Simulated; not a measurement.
# Gd3CsMn, r2SCAN +U: a self-consistent calculation at fixed positions

Program: an electronic-structure code (development build), plane waves with its own PAW datasets. The cell is disordered. It was generated, and needn't be a real material.

## Input

Lengths are in Å, energies in eV and positions fractional. Keys for the starting density, mixing and convergence are left out.

```yaml
crystal:
  lattice:
    - [6.158397, 0.120268, -0.334743]
    - [-0.592234, 5.27138, -0.73649]
    - [-0.177868, 0.887017, 4.296329]
  atoms:
    - { symbol: Gd, position: [0.526721, 0.05289, 0.284628] }
    - { symbol: Gd, position: [0.614993, 0.556407, 0.652865] }
    - { symbol: Gd, position: [0.866111, 0.085736, 0.828023] }
    - { symbol: Cs, position: [0.156169, 0.601467, 0.063315] }
    - { symbol: Mn, position: [0.295446, 0.169838, 0.741239] }
kpoints:
  mp_grid: { grid: [3, 4, 4], shift: [0.0, 0.5, 0.5] }
magnetization:
  spin_polarized: false
scf:
  occupations: { method: fermi_dirac }
hamiltonian:
  pseudopotentials: { kind: paw }
  xc: r2scan
  hubbard:
    projectors: all-electron-ortho-atomic
    sites:
      - { species: Gd, l: f, u_eff: 3.04 }
      - { species: Mn, l: d, u_eff: 4.42 }
basis:
  ecutwfc: 500
```

## Result

- Free energy: -37593.4566 eV per cell, -7518.6913 eV per atom (its zero depends on the PAW datasets)
- Energy extrapolated to zero smearing: -37593.3723 eV per cell
- Valence electrons: 78
- k-points at the start of the run: 24
- Spin: not polarised

Electrons near each atom are the smooth valence density's integral over a sphere (radii in Å: Gd 1.40, Cs 1.40, Mn 1.40). The spheres may overlap, only waves up to 11 Å⁻¹ are summed, and the values aren't ionic charges.

| Atom | Electrons |
|---|---|
| Gd 1 | 16.18 |
| Gd 2 | 16.08 |
| Gd 3 | 16.12 |
| Cs 4 | 6.77 |
| Mn 5 | 14.44 |

Eigenvalues of the Hubbard occupation matrices (for one spin):

- Gd 1 4f: 0.00 0.00 0.00 0.95 0.96 0.97 0.98
- Gd 2 4f: 0.00 0.00 0.00 0.96 0.97 0.97 0.98
- Gd 3 4f: 0.00 0.00 0.00 0.96 0.97 0.97 0.98
- Mn 5 3d: 0.06 0.12 0.90 0.93 0.93

Long-wave Fourier components of the smooth valence density, as its integral over the cell times exp(-iG·r), in electrons:

| h k l | d, Å | Re | Im |
|---|---|---|---|
| 1 0 0 | 6.125 | -16.7 | 5.74 |
| 0 1 0 | 5.326 | 14.4 | -15.3 |
| 0 0 1 | 4.364 | -0.29 | 20.2 |
| 1 -1 0 | 4.184 | 5.91 | -1.10 |
| 1 1 0 | 3.872 | -4.50 | 0.52 |
| 1 0 -1 | 3.705 | 16.9 | -10.5 |
| 0 1 1 | 3.483 | 14.6 | -6.08 |
| 1 0 1 | 3.421 | 10.7 | 3.84 |
| 0 1 -1 | 3.278 | -3.22 | 2.34 |
| 1 -1 -1 | 3.195 | -5.84 | -20.6 |
| 2 0 0 | 3.062 | 0.30 | -0.81 |
| 1 1 -1 | 2.909 | -8.29 | -3.36 |
| 1 1 1 | 2.885 | 17.1 | 19.6 |
| 1 -1 1 | 2.872 | -5.03 | 35.7 |

This state isn't known to be the ground state.
